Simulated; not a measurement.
# I3LaV, r2SCAN: a self-consistent calculation at fixed positions

Program: an electronic-structure code (development build), plane waves with its own PAW datasets. The cell is a known structure type with other elements put in, then strained and with its atoms displaced. It was generated, and needn't be a real material.

## Input

Lengths are in Å, energies in eV and positions fractional. Keys for the starting density, mixing and convergence are left out.

```yaml
crystal:
  lattice:
    - [5.426873, 0.092654, -0.065825]
    - [0.092654, 5.400864, 0.029003]
    - [-0.065825, 0.029003, 5.471842]
  atoms:
    - { symbol: I, position: [0.504252, 0.495591, 0.021761] }
    - { symbol: I, position: [0.99779, 0.490023, 0.497182] }
    - { symbol: I, position: [0.507884, 0.988319, 0.497114] }
    - { symbol: La, position: [0.992242, 0.006124, 0.997092] }
    - { symbol: V, position: [0.485504, 0.489931, 0.524293] }
kpoints:
  mp_grid: { grid: [4, 4, 4], shift: [0.0, 0.5, 0.0] }
magnetization:
  spin_polarized: false
scf:
  occupations: { method: gaussian, width: 0.0678 }
  lower_state_search: "off"
hamiltonian:
  pseudopotentials: { kind: paw }
  xc: r2scan
basis:
  ecutwfc: 500
```

## Result

- Free energy: -31766.9608 eV per cell, -6353.3922 eV per atom (its zero depends on the PAW datasets)
- Energy extrapolated to zero smearing: -31766.9454 eV per cell
- Valence electrons: 75
- k-points at the start of the run: 32
- Spin: not polarised

Electrons near each atom are the smooth valence density's integral over a sphere (radii in Å: I 1.40, La 1.40, V 1.40). The spheres may overlap, only waves up to 11 Å⁻¹ are summed, and the values aren't ionic charges.

| Atom | Electrons |
|---|---|
| I 1 | 15.18 |
| I 2 | 15.19 |
| I 3 | 15.19 |
| La 4 | 8.09 |
| V 5 | 12.15 |

Long-wave Fourier components of the smooth valence density, as its integral over the cell times exp(-iG·r), in electrons:

| h k l | d, Å | Re | Im |
|---|---|---|---|
| 0 0 1 | 5.470 | -17.9 | -0.62 |
| 1 0 0 | 5.423 | -17.8 | 0.65 |
| 0 1 0 | 5.398 | -17.8 | -1.25 |
| 1 0 -1 | 3.899 | 2.91 | 0.45 |
| 1 1 0 | 3.893 | 3.07 | 0.37 |
| 0 1 1 | 3.864 | 3.18 | 0.18 |
| 0 1 -1 | 3.821 | 3.01 | -0.33 |
| 1 0 1 | 3.805 | 3.22 | 0.99 |
| 1 -1 0 | 3.762 | 3.07 | 2.19 |
| 1 1 -1 | 3.186 | 27.8 | -0.56 |
| 1 1 1 | 3.158 | 27.1 | 0.11 |
| 1 -1 -1 | 3.136 | 27.0 | -2.59 |
| 1 -1 1 | 3.064 | 26.2 | -1.88 |
| 0 0 2 | 2.735 | 38.3 | -4.07 |

This state isn't known to be the ground state.
